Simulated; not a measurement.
# PdMg, a composed functional: a self-consistent calculation at fixed positions

Program: an electronic-structure code (development build), plane waves with its own PAW datasets. The cell matches entry 1522945 of the Crystallography Open Database, at 0.991 times its volume per atom.

## Input

Lengths are in Å, energies in eV and positions fractional. Keys for the starting density, mixing and convergence are left out.

```yaml
crystal:
  lattice:
    - [3.11033809, 0.0, 0.0]
    - [0.0, 3.11033809, 0.0]
    - [0.0, 0.0, 3.11033809]
  atoms:
    - { symbol: Pd, position: [0.5, 0.5, 0.5], spin: 1.0 }
    - { symbol: Mg, position: [0.0, 0.0, 0.0] }
kpoints:
  mp_grid: { grid: [6, 6, 6], shift: [0, 0, 0] }
magnetization:
  spin_polarized: true
scf:
  occupations: { method: fermi_dirac, width: 0.1123 }
hamiltonian:
  pseudopotentials: { kind: paw }
  xc: { exchange: pbesol, correlation: pbesol, exx: { coeff: 0.324 } }
basis:
  ecutwfc: 420
```

## Result

- Free energy: -8852.0042 eV per cell, -4426.0021 eV per atom (its zero depends on the PAW datasets)
- Energy extrapolated to zero smearing: -8851.9991 eV per cell
- Valence electrons: 28
- k-points at the start of the run: 20
- Spin: collinear
- Total spin moment of the cell: about 0.4 μB

Electrons near each atom are the smooth valence density's integral over a sphere (radii in Å: Pd 1.40, Mg 1.40). The spheres may overlap, only waves up to 11 Å⁻¹ are summed, and the values aren't ionic charges. The spin moments are the program's own, from other spheres that don't overlap.

| Atom | Electrons | Spin moment, μB |
|---|---|---|
| Pd 1 | 17.40 | 0.22 |
| Mg 2 | 9.32 | 0.04 |

Long-wave Fourier components of the smooth valence density, as its integral over the cell times exp(-iG·r), in electrons:

| h k l | d, Å | Re | Im |
|---|---|---|---|
| 0 0 1 | 3.110 | -4.80 | 0.00 |
| 0 1 0 | 3.110 | -4.80 | 0.00 |
| 1 0 0 | 3.110 | -4.80 | 0.00 |
| 0 1 1 | 2.199 | 14.5 | 0.00 |
| 0 1 -1 | 2.199 | 14.5 | 0.00 |
| 1 0 1 | 2.199 | 14.5 | 0.00 |
| 1 0 -1 | 2.199 | 14.5 | 0.00 |
| 1 1 0 | 2.199 | 14.5 | 0.00 |
| 1 -1 0 | 2.199 | 14.5 | 0.00 |
| 1 1 1 | 1.796 | -0.83 | 0.00 |
| 1 1 -1 | 1.796 | -0.83 | 0.00 |
| 1 -1 1 | 1.796 | -0.83 | 0.00 |
| 1 -1 -1 | 1.796 | -0.83 | 0.00 |
| 0 0 2 | 1.555 | 9.36 | 0.00 |

This state isn't known to be the ground state.
